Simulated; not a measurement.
# Br4Au4, r2SCAN: a self-consistent calculation at fixed positions

Program: an electronic-structure code (development build), plane waves with its own PAW datasets. The cell matches entry 1510610 of the Crystallography Open Database, at 0.980 times its volume per atom.

## Input

Lengths are in Å, energies in eV and positions fractional. Keys for the starting density, mixing and convergence are left out.

```yaml
crystal:
  lattice:
    - [4.267156, 0.0, 0.0]
    - [0.0, 4.267156, 0.0]
    - [0.0, 0.0, 12.06445]
  atoms:
    - { symbol: Br, position: [0.25, 0.25, 0.157] }
    - { symbol: Br, position: [0.25, 0.25, 0.657] }
    - { symbol: Br, position: [0.75, 0.75, 0.343] }
    - { symbol: Br, position: [0.75, 0.75, 0.843] }
    - { symbol: Au, position: [0.0, 0.0, 0.0] }
    - { symbol: Au, position: [0.5, 0.0, 0.5] }
    - { symbol: Au, position: [0.5, 0.5, 0.0] }
    - { symbol: Au, position: [0.0, 0.5, 0.5] }
kpoints:
  mp_grid: { grid: [4, 4, 2], shift: [0.0, 0.0, 0.5] }
magnetization:
  spin_polarized: false
scf:
  occupations: { method: fermi_dirac, width: 0.0103 }
  lower_state_search: "off"
hamiltonian:
  pseudopotentials: { kind: paw }
  xc: r2scan
basis:
  ecutwfc: 500
```

## Result

- Free energy: -63826.6757 eV per cell, -7978.3345 eV per atom (its zero depends on the PAW datasets)
- Energy extrapolated to zero smearing: -63826.6757 eV per cell
- Valence electrons: 104
- k-points at the start of the run: 6
- Spin: not polarised

Electrons near each atom are the smooth valence density's integral over a sphere (radii in Å: Br 1.40, Au 1.40). The spheres may overlap, only waves up to 11 Å⁻¹ are summed, and the values aren't ionic charges.

| Atom | Electrons |
|---|---|
| Br 1 | 6.21 |
| Br 2 | 6.21 |
| Br 3 | 6.21 |
| Br 4 | 6.21 |
| Au 5 | 17.89 |
| Au 6 | 17.89 |
| Au 7 | 17.89 |
| Au 8 | 17.89 |

Long-wave Fourier components of the smooth valence density, as its integral over the cell times exp(-iG·r), in electrons:

| h k l | d, Å | Re | Im |
|---|---|---|---|
| 0 0 2 | 6.032 | 57.9 | 0.00 |
| 0 1 2 | 3.484 | -13.1 | 0.00 |
| 0 1 -2 | 3.484 | 13.1 | 0.00 |
| 1 0 2 | 3.484 | -13.1 | 0.00 |
| 1 0 -2 | 3.484 | 13.1 | 0.00 |
| 1 1 0 | 3.017 | -11.1 | 0.00 |
| 1 -1 0 | 3.017 | 11.1 | 0.00 |
| 0 0 4 | 3.016 | 39.2 | 0.00 |
| 1 1 1 | 2.927 | 45.8 | 0.00 |
| 1 1 -1 | 2.927 | 45.8 | 0.00 |
| 1 -1 1 | 2.927 | 45.8 | 0.00 |
| 1 -1 -1 | 2.927 | 45.8 | 0.00 |
| 1 1 2 | 2.699 | 3.55 | 0.00 |
| 1 1 -2 | 2.699 | 3.55 | 0.00 |

This state isn't known to be the ground state.
